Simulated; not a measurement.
# RbHgN3O6, r2SCAN: a self-consistent calculation at fixed positions

Program: an electronic-structure code (development build), plane waves with its own PAW datasets. The cell is strained, with displaced atoms. It was generated, and needn't be a real material.

## Input

Lengths are in Å, energies in eV and positions fractional. Keys for the starting density, mixing and convergence are left out.

```yaml
crystal:
  lattice:
    - [5.657808, -0.003075, -0.027439]
    - [-0.003075, 5.597757, 0.034591]
    - [-0.027439, 0.034591, 5.537434]
  atoms:
    - { symbol: Rb, position: [0.00214, 0.998789, 0.998511] }
    - { symbol: Hg, position: [0.497372, 0.499101, 0.497461] }
    - { symbol: "N", position: [0.993325, 0.500078, 0.508831] }
    - { symbol: "N", position: [0.499405, 0.003433, 0.501789] }
    - { symbol: "N", position: [0.500425, 0.497986, 0.002426] }
    - { symbol: O, position: [0.984951, 0.233151, 0.498739] }
    - { symbol: O, position: [0.994415, 0.758971, 0.501102] }
    - { symbol: O, position: [0.505744, 0.004806, 0.250841] }
    - { symbol: O, position: [0.500244, 0.995381, 0.75222] }
    - { symbol: O, position: [0.236901, 0.502364, 0.001529] }
    - { symbol: O, position: [0.761103, 0.509205, 0.995428] }
kpoints:
  mp_grid: { grid: [3, 3, 3], shift: [0.0, 0.0, 0.5] }
magnetization:
  spin_polarized: false
scf:
  occupations: { method: fermi_dirac, width: 0.0628 }
  lower_state_search: "off"
hamiltonian:
  pseudopotentials: { kind: paw }
  xc: r2scan
basis:
  ecutwfc: 500
```

## Result

- Free energy: -21645.4708 eV per cell, -1967.7701 eV per atom (its zero depends on the PAW datasets)
- Energy extrapolated to zero smearing: -21645.3536 eV per cell
- Valence electrons: 80
- k-points at the start of the run: 14
- Spin: not polarised

Electrons near each atom are the smooth valence density's integral over a sphere (radii in Å: Rb 1.40, Hg 1.40, N 1.02, O 0.95). The spheres may overlap, only waves up to 11 Å⁻¹ are summed, and the values aren't ionic charges.

| Atom | Electrons |
|---|---|
| Rb 1 | 7.45 |
| Hg 2 | 18.44 |
| N 3 | 4.76 |
| N 4 | 5.08 |
| N 5 | 4.74 |
| O 6 | 5.44 |
| O 7 | 5.49 |
| O 8 | 5.56 |
| O 9 | 5.56 |
| O 10 | 5.45 |
| O 11 | 5.46 |

Long-wave Fourier components of the smooth valence density, as its integral over the cell times exp(-iG·r), in electrons:

| h k l | d, Å | Re | Im |
|---|---|---|---|
| 1 0 0 | 5.658 | -13.7 | 0.70 |
| 0 1 0 | 5.597 | -13.9 | 0.19 |
| 0 0 1 | 5.537 | -14.5 | 0.12 |
| 1 -1 0 | 3.981 | 7.04 | -0.10 |
| 1 1 0 | 3.977 | 7.19 | 0.61 |
| 1 0 -1 | 3.977 | 7.69 | -1.13 |
| 0 1 1 | 3.961 | 5.78 | 0.56 |
| 1 0 1 | 3.938 | 7.58 | -0.03 |
| 0 1 -1 | 3.912 | 6.46 | 0.46 |
| 1 -1 -1 | 3.257 | -0.10 | 0.34 |
| 1 1 1 | 3.233 | -0.35 | -0.76 |
| 1 1 -1 | 3.227 | -1.43 | 0.28 |
| 1 -1 1 | 3.208 | 0.15 | -0.62 |
| 2 0 0 | 2.829 | 32.5 | 1.18 |

This state isn't known to be the ground state.
